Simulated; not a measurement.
# CdTiS3, PBEsol with spin-orbit coupling: a self-consistent calculation at fixed positions

Program: an electronic-structure code (development build), plane waves with its own PAW datasets. The cell is a known structure type with other elements put in, at an estimated volume. It was generated, and needn't be a real material.

## Input

Lengths are in Å, energies in eV and positions fractional. Keys for the starting density, mixing and convergence are left out.

```yaml
crystal:
  lattice:
    - [4.355211, 0.0, 0.0]
    - [0.0, 4.355211, 0.0]
    - [0.0, 0.0, 4.355211]
  atoms:
    - { symbol: Cd, position: [0.0, 0.0, 0.0] }
    - { symbol: Ti, position: [0.5, 0.5, 0.5], spin: 1, spin_axis: [0.0, 0.0, 1.0] }
    - { symbol: S, position: [0.0, 0.0, 0.5] }
    - { symbol: S, position: [0.5, 0.0, 0.0] }
    - { symbol: S, position: [0.0, 0.5, 0.0] }
kpoints:
  mp_grid: { grid: [4, 4, 4], shift: [0.0, 0.0, 0.0] }
magnetization:
  noncollinear: true
  spin_orbit: true
scf:
  occupations: { method: fermi_dirac }
hamiltonian:
  pseudopotentials: { kind: paw_fr }
  xc: pbesol
basis:
  ecutwfc: 420
```

## Result

- Free energy: -13310.1504 eV per cell, -2662.0301 eV per atom (its zero depends on the PAW datasets)
- Energy extrapolated to zero smearing: -13310.0667 eV per cell
- Valence electrons: 50
- k-points at the start of the run: 18
- Spin: spinor wavefunctions
- Total spin moment of the cell: about (0.0, 0.0, 1.1) μB

Electrons near each atom are the smooth valence density's integral over a sphere (radii in Å: Cd 1.40, Ti 1.40, S 1.32). The spheres may overlap, only waves up to 11 Å⁻¹ are summed, and the values aren't ionic charges. The spin moments are the program's own, under a smooth weight round each atom that overlaps its neighbours', so an atom can show some of a neighbour's spin and they needn't add up to the total.

| Atom | Electrons | Spin moment (x, y, z), μB |
|---|---|---|
| Cd 1 | 20.26 | 0.00, 0.00, -0.03 |
| Ti 2 | 10.32 | 0.00, 0.00, 1.11 |
| S 3 | 5.70 | 0.00, 0.00, -0.10 |
| S 4 | 5.70 | 0.00, 0.00, -0.10 |
| S 5 | 5.70 | 0.00, 0.00, -0.10 |

Long-wave Fourier components of the smooth valence density, as its integral over the cell times exp(-iG·r), in electrons:

| h k l | d, Å | Re | Im |
|---|---|---|---|
| 0 0 1 | 4.355 | 11.2 | 0.00 |
| 0 1 0 | 4.355 | 11.2 | 0.00 |
| 1 0 0 | 4.355 | 11.2 | 0.00 |
| 0 1 1 | 3.080 | 18.1 | 0.00 |
| 0 1 -1 | 3.080 | 18.1 | 0.00 |
| 1 0 1 | 3.080 | 18.1 | 0.00 |
| 1 0 -1 | 3.080 | 18.1 | 0.00 |
| 1 1 0 | 3.080 | 18.1 | 0.00 |
| 1 -1 0 | 3.080 | 18.1 | 0.00 |
| 0 0 2 | 2.178 | 19.1 | 0.00 |
| 0 2 0 | 2.178 | 19.1 | 0.00 |
| 2 0 0 | 2.178 | 19.1 | 0.00 |
| 0 1 2 | 1.948 | 4.88 | 0.00 |
| 0 1 -2 | 1.948 | 4.88 | 0.00 |

This state isn't known to be the ground state.
